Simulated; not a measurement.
# Rb2Hg, PBE: a self-consistent calculation at fixed positions

Program: an electronic-structure code (development build), plane waves with its own PAW datasets. The cell is a known structure type with other elements put in, then strained and with its atoms displaced. It was generated, and needn't be a real material.

## Input

Lengths are in Å, energies in eV and positions fractional. Keys for the starting density, mixing and convergence are left out.

```yaml
crystal:
  lattice:
    - [-0.062489, 4.306817, -0.138112]
    - [4.284553, -0.062489, 0.119999]
    - [1.894034, 2.371916, -7.967135]
  atoms:
    - { symbol: Rb, position: [0.468062, 0.412147, 0.258365] }
    - { symbol: Rb, position: [0.61663, 0.646332, 0.756121] }
    - { symbol: Hg, position: [0.974869, 0.976024, 0.004238] }
kpoints:
  mp_grid: { grid: [5, 4, 3], shift: [0.0, 0.5, 0.0] }
magnetization:
  spin_polarized: false
scf:
  occupations: { method: gaussian, width: 0.0203 }
  lower_state_search: "off"
hamiltonian:
  pseudopotentials: { kind: paw }
  xc: pbe
basis:
  ecutwfc: 420
```

## Result

- Free energy: -20348.2329 eV per cell, -6782.7443 eV per atom (its zero depends on the PAW datasets)
- Energy extrapolated to zero smearing: -20348.2326 eV per cell
- Valence electrons: 38
- k-points at the start of the run: 30
- Spin: not polarised

Electrons near each atom are the smooth valence density's integral over a sphere (radii in Å: Rb 1.40, Hg 1.40). The spheres may overlap, only waves up to 11 Å⁻¹ are summed, and the values aren't ionic charges.

| Atom | Electrons |
|---|---|
| Rb 1 | 7.47 |
| Rb 2 | 7.46 |
| Hg 3 | 18.56 |

Long-wave Fourier components of the smooth valence density, as its integral over the cell times exp(-iG·r), in electrons:

| h k l | d, Å | Re | Im |
|---|---|---|---|
| 0 0 1 | 7.937 | 18.5 | -0.49 |
| 1 0 1 | 4.216 | 10.5 | 3.62 |
| 0 1 0 | 4.188 | 6.98 | 3.89 |
| 1 0 0 | 4.086 | 5.45 | 5.06 |
| 0 1 1 | 4.076 | 7.90 | 3.60 |
| 0 0 2 | 3.969 | 4.16 | 0.19 |
| 1 0 2 | 3.443 | 21.9 | -1.59 |
| 0 1 -1 | 3.418 | 20.0 | 1.56 |
| 0 1 2 | 3.243 | 19.8 | -0.56 |
| 1 0 -1 | 3.240 | 17.1 | 1.54 |
| 1 -1 0 | 3.074 | 21.0 | -0.59 |
| 1 1 1 | 2.993 | 18.8 | -0.17 |
| 1 -1 1 | 2.950 | 10.0 | 0.04 |
| 1 1 2 | 2.806 | 8.90 | 4.47 |

This state isn't known to be the ground state.
